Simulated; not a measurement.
# HfN6Rb2, a composed functional: a self-consistent calculation at fixed positions

Program: an electronic-structure code (development build), plane waves with its own PAW datasets. The cell is a known structure type with other elements put in, at an estimated volume. It was generated, and needn't be a real material.

## Input

Lengths are in Å, energies in eV and positions fractional. Keys for the starting density, mixing and convergence are left out.

```yaml
crystal:
  lattice:
    - [6.029799, 0.0, 0.0]
    - [-3.0149, 5.221959, 0.0]
    - [0.0, 0.0, 4.733206]
  atoms:
    - { symbol: Hf, position: [0.0, 0.0, 0.0] }
    - { symbol: "N", position: [0.167, 0.833, 0.206] }
    - { symbol: "N", position: [0.167, 0.334, 0.206] }
    - { symbol: "N", position: [0.666, 0.833, 0.206] }
    - { symbol: "N", position: [0.833, 0.167, 0.794] }
    - { symbol: "N", position: [0.334, 0.167, 0.794] }
    - { symbol: "N", position: [0.833, 0.666, 0.794] }
    - { symbol: Rb, position: [0.3333, 0.6667, 0.691] }
    - { symbol: Rb, position: [0.6667, 0.3333, 0.309] }
kpoints:
  mp_grid: { grid: [4, 4, 4], shift: [0.0, 0.0, 0.5] }
magnetization:
  spin_polarized: false
scf:
  occupations: { method: fermi_dirac }
  lower_state_search: "off"
hamiltonian:
  pseudopotentials: { kind: paw }
  xc: { exchange: { slater: 0.73, pbe: 0.27 }, correlation: vwn5 }
basis:
  ecutwfc: 420
```

## Result

- Free energy: -24237.3099 eV per cell, -2693.0344 eV per atom (its zero depends on the PAW datasets)
- Energy extrapolated to zero smearing: -24237.1440 eV per cell
- Valence electrons: 74
- k-points at the start of the run: 20
- Spin: not polarised

Electrons near each atom are the smooth valence density's integral over a sphere (radii in Å: Hf 1.40, N 1.02, Rb 1.40). The spheres may overlap, only waves up to 11 Å⁻¹ are summed, and the values aren't ionic charges.

| Atom | Electrons |
|---|---|
| Hf 1 | 25.34 |
| N 2 | 4.41 |
| N 3 | 4.41 |
| N 4 | 4.41 |
| N 5 | 4.41 |
| N 6 | 4.41 |
| N 7 | 4.41 |
| Rb 8 | 7.52 |
| Rb 9 | 7.52 |

Long-wave Fourier components of the smooth valence density, as its integral over the cell times exp(-iG·r), in electrons:

| h k l | d, Å | Re | Im |
|---|---|---|---|
| 1 -1 0 | 5.222 | 19.8 | 0.00 |
| 0 1 0 | 5.222 | 19.9 | 0.00 |
| 1 0 0 | 5.222 | 19.9 | 0.00 |
| 0 0 1 | 4.733 | 24.0 | 0.00 |
| 1 -1 1 | 3.507 | 20.0 | 0.00 |
| 1 -1 -1 | 3.507 | 23.7 | 0.00 |
| 0 1 1 | 3.507 | 20.0 | 0.00 |
| 0 1 -1 | 3.507 | 23.7 | 0.00 |
| 1 0 1 | 3.507 | 23.7 | 0.00 |
| 1 0 -1 | 3.507 | 20.0 | 0.00 |
| 2 -1 0 | 3.015 | 19.4 | 0.00 |
| 1 -2 0 | 3.015 | 19.4 | 0.00 |
| 1 1 0 | 3.015 | 19.4 | 0.00 |
| 2 -2 0 | 2.611 | 3.82 | 0.00 |

This state isn't known to be the ground state.
